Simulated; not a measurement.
# Ca4Ga4Sn4, PBE: a self-consistent calculation at fixed positions

Program: an electronic-structure code (development build), plane waves with its own PAW datasets. The cell is a known structure type with other elements put in, then strained and with its atoms displaced. It was generated, and needn't be a real material.

## Input

Lengths are in Å, energies in eV and positions fractional. Keys for the starting density, mixing and convergence are left out.

```yaml
crystal:
  lattice:
    - [4.46446, -0.016993, 0.013862]
    - [-2.246946, 3.848566, -0.000416]
    - [0.056808, 0.030828, 18.180366]
  atoms:
    - { symbol: Ca, position: [0.98021, 0.970569, 0.252654] }
    - { symbol: Ca, position: [0.979098, 0.006053, 0.747516] }
    - { symbol: Ga, position: [0.321134, 0.617896, 0.148589] }
    - { symbol: Ga, position: [0.658045, 0.333436, 0.647249] }
    - { symbol: Ga, position: [0.321861, 0.673143, 0.348824] }
    - { symbol: Ga, position: [0.679086, 0.336528, 0.849214] }
    - { symbol: Sn, position: [0.3435, 0.673308, 0.608751] }
    - { symbol: Sn, position: [0.666693, 0.319336, 0.125581] }
    - { symbol: Sn, position: [0.3232, 0.657326, 0.885403] }
    - { symbol: Sn, position: [0.681179, 0.334441, 0.38291] }
    - { symbol: Ca, position: [0.956123, 0.995915, 0.989162] }
    - { symbol: Ca, position: [0.986778, 0.014793, 0.499617] }
kpoints:
  mp_grid: { grid: [5, 5, 1], shift: [0.5, 0.0, 0.0] }
magnetization:
  spin_polarized: false
scf:
  occupations: { method: fermi_dirac }
  lower_state_search: "off"
hamiltonian:
  pseudopotentials: { kind: paw }
  xc: pbe
basis:
  ecutwfc: 420
```

## Result

- Free energy: -46501.5471 eV per cell, -3875.1289 eV per atom (its zero depends on the PAW datasets)
- Energy extrapolated to zero smearing: -46501.4835 eV per cell
- Valence electrons: 148
- k-points at the start of the run: 13
- Spin: not polarised

Electrons near each atom are the smooth valence density's integral over a sphere (radii in Å: Ca 1.40, Ga 1.40, Sn 1.40). The spheres may overlap, only waves up to 11 Å⁻¹ are summed, and the values aren't ionic charges.

| Atom | Electrons |
|---|---|
| Ca 1 | 8.49 |
| Ca 2 | 8.46 |
| Ga 3 | 12.13 |
| Ga 4 | 12.07 |
| Ga 5 | 12.12 |
| Ga 6 | 12.10 |
| Sn 7 | 12.40 |
| Sn 8 | 12.43 |
| Sn 9 | 12.43 |
| Sn 10 | 12.42 |
| Ca 11 | 8.40 |
| Ca 12 | 8.41 |

Long-wave Fourier components of the smooth valence density, as the integral over the cell of the density times exp(-iG·r), in electrons:

| h k l | d, Å | Re | Im |
|---|---|---|---|
| 0 0 1 | 18.180 | -1.24 | -0.68 |
| 0 0 2 | 9.090 | -9.54 | 1.12 |
| 0 0 3 | 6.060 | -2.02 | 4.59 |
| 0 0 4 | 4.545 | -47.7 | 1.45 |
| 1 -1 0 | 3.873 | -14.2 | 4.93 |
| 1 0 0 | 3.847 | -11.6 | 3.93 |
| 0 1 0 | 3.840 | -15.4 | -1.60 |
| 1 -1 1 | 3.790 | 6.12 | 2.93 |
| 1 -1 -1 | 3.785 | -4.05 | 1.10 |
| 1 0 1 | 3.769 | -5.70 | -0.08 |
| 0 1 1 | 3.760 | 4.06 | 1.16 |
| 1 0 -1 | 3.758 | 7.33 | 0.92 |
| 0 1 -1 | 3.755 | -7.44 | -2.65 |
| 0 0 5 | 3.636 | 1.02 | 7.01 |

This state isn't known to be the ground state.
